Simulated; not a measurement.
# Sr2LuVO6, PBE +U: a self-consistent calculation at fixed positions

Program: an electronic-structure code (development build), plane waves with its own PAW datasets. The cell is a known structure type with other elements put in, then strained and with its atoms displaced. It was generated, and needn't be a real material.

## Input

Lengths are in Å, energies in eV and positions fractional. Keys for the starting density, mixing and convergence are left out.

```yaml
crystal:
  lattice:
    - [0.023436, 5.60455, 0.009443]
    - [5.402882, 0.023436, -0.105208]
    - [2.788357, 2.807243, -4.097563]
  atoms:
    - { symbol: Sr, position: [0.756391, 0.258376, 0.489902] }
    - { symbol: Sr, position: [0.252317, 0.746413, 0.497366] }
    - { symbol: Lu, position: [0.995605, 0.993028, 0.007754] }
    - { symbol: V, position: [0.502219, 0.50528, 0.99907] }
    - { symbol: O, position: [0.261688, 0.254827, 0.486635] }
    - { symbol: O, position: [0.741256, 0.734066, 0.51527] }
    - { symbol: O, position: [0.290542, 0.222041, 0.009695] }
    - { symbol: O, position: [0.224229, 0.695271, 0.012516] }
    - { symbol: O, position: [0.708969, 0.763976, 0.013274] }
    - { symbol: O, position: [0.772445, 0.29112, 0.006722] }
kpoints:
  mp_grid: { grid: [4, 4, 5], shift: [0.5, 0.0, 0.0] }
magnetization:
  spin_polarized: true
scf:
  occupations: { method: fermi_dirac }
hamiltonian:
  pseudopotentials: { kind: paw }
  xc: pbe
  hubbard:
    projectors: all-electron-ortho-atomic
    sites: [{ species: V, l: d, u_eff: 1.29 }]
    double_counting: amf
basis:
  ecutwfc: 420
```

## Result

- Free energy: -28151.1059 eV per cell, -2815.1106 eV per atom (its zero depends on the PAW datasets)
- Energy extrapolated to zero smearing: -28151.1053 eV per cell
- Valence electrons: 94
- k-points at the start of the run: 40
- Spin: collinear, with every site's spin moment under 0.01 μB

Electrons near each atom are the smooth valence density's integral over a sphere (radii in Å: Sr 1.40, Lu 1.40, V 1.40, O 0.95). The spheres may overlap, only waves up to 11 Å⁻¹ are summed, and the values aren't ionic charges.

| Atom | Electrons |
|---|---|
| Sr 1 | 8.08 |
| Sr 2 | 8.07 |
| Lu 3 | 23.91 |
| V 4 | 13.57 |
| O 5 | 5.72 |
| O 6 | 5.73 |
| O 7 | 5.74 |
| O 8 | 5.77 |
| O 9 | 5.77 |
| O 10 | 5.76 |

Eigenvalues of the Hubbard occupation matrices (spin up; spin down):

- V 4 3d: 0.27 0.28 0.29 0.39 0.40; 0.27 0.28 0.29 0.39 0.40

Long-wave Fourier components of the smooth valence density, as its integral over the cell times exp(-iG·r), in electrons:

| h k l | d, Å | Re | Im |
|---|---|---|---|
| 1 0 0 | 4.616 | 8.91 | 0.72 |
| 1 0 1 | 4.600 | 9.22 | -0.22 |
| 0 1 1 | 4.573 | 8.99 | 0.16 |
| 0 1 0 | 4.415 | 7.47 | 1.09 |
| 0 0 1 | 4.047 | 27.6 | -2.75 |
| 1 1 1 | 3.905 | 26.5 | 0.49 |
| 1 -1 0 | 3.872 | 26.6 | -0.53 |
| 1 1 2 | 2.846 | 23.8 | -0.19 |
| 1 -1 -1 | 2.840 | 23.8 | 0.52 |
| 2 0 1 | 2.802 | 25.6 | 0.46 |
| 1 1 0 | 2.776 | 23.2 | 0.26 |
| 1 -1 1 | 2.757 | 23.3 | -0.34 |
| 0 2 1 | 2.700 | 25.1 | 0.50 |
| 0 1 2 | 2.451 | 8.29 | -0.60 |

This state isn't known to be the ground state.
